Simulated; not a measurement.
# F12Br2Au2, a composed functional: a self-consistent calculation at fixed positions

Program: an electronic-structure code (development build), plane waves with its own PAW datasets. The cell is a known structure type with other elements put in, at an estimated volume, with no exact symmetry. It was generated, and needn't be a real material.

## Input

Lengths are in Å, energies in eV and positions fractional. Keys for the starting density, mixing and convergence are left out.

```yaml
crystal:
  lattice:
    - [5.28981727, -0.0116512, -0.04082677]
    - [-0.01254303, 5.81495275, 0.08439838]
    - [-1.75158357, 0.12781938, 8.56298761]
  atoms:
    - { symbol: F, position: [0.357503, 0.058308, 0.284484] }
    - { symbol: F, position: [0.650316, 0.55687, 0.706758] }
    - { symbol: F, position: [0.815184, 0.907055, 0.424872] }
    - { symbol: F, position: [0.205924, 0.384605, 0.576898] }
    - { symbol: F, position: [0.7227, 0.45608, 0.373134] }
    - { symbol: F, position: [0.283767, 0.952657, 0.634448] }
    - { symbol: F, position: [0.284436, 0.007863, 0.962434] }
    - { symbol: F, position: [0.693434, 0.518716, 0.055665] }
    - { symbol: F, position: [0.170278, 0.433838, 0.920408] }
    - { symbol: F, position: [0.802343, 0.93737, 0.0727] }
    - { symbol: Br, position: [0.455245, 0.245912, 0.681306] }
    - { symbol: Br, position: [0.558159, 0.760402, 0.331889] }
    - { symbol: Au, position: [0.254974, 0.248097, 0.081763] }
    - { symbol: Au, position: [0.751878, 0.730346, 0.915941] }
    - { symbol: F, position: [0.219504, 0.55431, 0.242255] }
    - { symbol: F, position: [0.751468, 0.054425, 0.763786] }
kpoints:
  mp_grid: { grid: [4, 3, 2], shift: [0.0, 0.5, 0.5] }
magnetization:
  spin_polarized: false
scf:
  occupations: { method: fermi_dirac }
  lower_state_search: "off"
hamiltonian:
  pseudopotentials: { kind: paw }
  xc: { exchange: pbe, correlation: pbe }
basis:
  ecutwfc: 420
```

## Result

- Free energy: -41544.2776 eV per cell, -2596.5174 eV per atom (its zero depends on the PAW datasets)
- Energy extrapolated to zero smearing: -41544.2766 eV per cell
- Valence electrons: 136
- k-points at the start of the run: 12
- Spin: not polarised

Electrons near each atom are the smooth valence density's integral over a sphere (radii in Å: F 0.96, Br 1.40, Au 1.40). The spheres may overlap, only waves up to 11 Å⁻¹ are summed, and the values aren't ionic charges.

| Atom | Electrons |
|---|---|
| F 1 | 6.67 |
| F 2 | 6.64 |
| F 3 | 6.73 |
| F 4 | 6.78 |
| F 5 | 6.58 |
| F 6 | 6.59 |
| F 7 | 6.75 |
| F 8 | 6.76 |
| F 9 | 6.83 |
| F 10 | 6.72 |
| Br 11 | 7.13 |
| Br 12 | 6.74 |
| Au 13 | 18.56 |
| Au 14 | 18.32 |
| F 15 | 6.59 |
| F 16 | 6.67 |

Long-wave Fourier components of the smooth valence density, as its integral over the cell times exp(-iG·r), in electrons:

| h k l | d, Å | Re | Im |
|---|---|---|---|
| 0 0 1 | 8.546 | 26.3 | 0.12 |
| 0 1 0 | 5.813 | -0.78 | -0.46 |
| 1 0 0 | 5.174 | -12.4 | 0.63 |
| 1 0 -1 | 4.901 | 16.1 | 0.02 |
| 0 1 1 | 4.873 | -4.47 | 2.19 |
| 0 1 -1 | 4.743 | 2.67 | -1.75 |
| 0 0 2 | 4.273 | 10.3 | -0.48 |
| 1 0 1 | 4.067 | -6.77 | -0.72 |
| 1 1 0 | 3.868 | -38.8 | -2.64 |
| 1 -1 0 | 3.862 | 36.5 | -4.02 |
| 1 -1 -1 | 3.775 | 20.4 | -2.60 |
| 1 1 -1 | 3.719 | -22.7 | -2.31 |
| 1 0 -2 | 3.693 | 38.6 | -2.87 |
| 0 1 2 | 3.492 | -23.0 | -0.88 |

This state isn't known to be the ground state.
